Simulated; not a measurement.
# Rb2Pa2F12, r2SCAN: a self-consistent calculation at fixed positions

Program: an electronic-structure code (development build), plane waves with its own PAW datasets. The cell is disordered. It was generated, and needn't be a real material.

## Input

Lengths are in Å, energies in eV and positions fractional. Keys for the starting density, mixing and convergence are left out.

```yaml
crystal:
  lattice:
    - [6.265429, 1.56639, 1.305321]
    - [-0.153989, 7.370745, 0.6084]
    - [1.292747, -0.699908, 6.533635]
  atoms:
    - { symbol: Rb, position: [0.692598, 0.204203, 0.257854] }
    - { symbol: Rb, position: [0.043362, 0.264016, 0.618765] }
    - { symbol: Pa, position: [0.342735, 0.929903, 0.083259] }
    - { symbol: Pa, position: [0.678681, 0.743403, 0.507219] }
    - { symbol: F, position: [0.041558, 0.539908, 0.965516] }
    - { symbol: F, position: [0.180706, 0.744977, 0.438818] }
    - { symbol: F, position: [0.960066, 0.819467, 0.116976] }
    - { symbol: F, position: [0.339269, 0.48574, 0.917502] }
    - { symbol: F, position: [0.737489, 0.606625, 0.962365] }
    - { symbol: F, position: [0.024135, 0.923134, 0.829975] }
    - { symbol: F, position: [0.428643, 0.55345, 0.133026] }
    - { symbol: F, position: [0.322417, 0.350014, 0.140282] }
    - { symbol: F, position: [0.130609, 0.574654, 0.275973] }
    - { symbol: F, position: [0.578005, 0.422834, 0.668926] }
    - { symbol: F, position: [0.243839, 0.271855, 0.933058] }
    - { symbol: F, position: [0.03543, 0.388453, 0.194615] }
kpoints:
  mp_grid: { grid: [3, 3, 3], shift: [0.5, 0.0, 0.5] }
magnetization:
  spin_polarized: false
scf:
  occupations: { method: fermi_dirac }
  lower_state_search: "off"
hamiltonian:
  pseudopotentials: { kind: paw }
  xc: r2scan
basis:
  ecutwfc: 500
```

## Result

- Free energy: -43560.3967 eV per cell, -2722.5248 eV per atom (its zero depends on the PAW datasets)
- Energy extrapolated to zero smearing: -43560.0880 eV per cell
- Valence electrons: 128
- k-points at the start of the run: 14
- Spin: not polarised

Electrons near each atom are the smooth valence density's integral over a sphere (radii in Å: Rb 1.40, Pa 1.40, F 0.96). The spheres may overlap, only waves up to 11 Å⁻¹ are summed, and the values aren't ionic charges.

| Atom | Electrons |
|---|---|
| Rb 1 | 7.47 |
| Rb 2 | 7.45 |
| Pa 3 | 9.36 |
| Pa 4 | 9.39 |
| F 5 | 6.51 |
| F 6 | 6.60 |
| F 7 | 6.63 |
| F 8 | 6.56 |
| F 9 | 6.57 |
| F 10 | 6.62 |
| F 11 | 6.64 |
| F 12 | 6.69 |
| F 13 | 6.61 |
| F 14 | 6.63 |
| F 15 | 6.67 |
| F 16 | 6.66 |

Long-wave Fourier components of the smooth valence density, as the integral over the cell of the density times exp(-iG·r), in electrons:

| h k l | d, Å | Re | Im |
|---|---|---|---|
| 0 1 0 | 7.140 | -28.0 | 6.92 |
| 0 0 1 | 6.222 | 26.7 | -15.5 |
| 1 0 0 | 5.955 | 9.90 | -19.4 |
| 1 0 1 | 5.414 | -6.06 | -19.4 |
| 1 1 0 | 5.301 | -3.06 | 10.3 |
| 0 1 -1 | 5.000 | -13.5 | -7.47 |
| 1 1 1 | 4.615 | 4.30 | 12.7 |
| 0 1 1 | 4.433 | -5.71 | 1.03 |
| 1 -1 0 | 4.081 | 11.3 | 1.80 |
| 1 -1 1 | 4.065 | 16.8 | 16.9 |
| 1 0 -1 | 3.678 | 9.49 | -13.9 |
| 1 1 -1 | 3.630 | -21.2 | 4.97 |
| 0 2 0 | 3.570 | -0.84 | 13.7 |
| 1 2 0 | 3.488 | 5.35 | -3.01 |

This state isn't known to be the ground state.
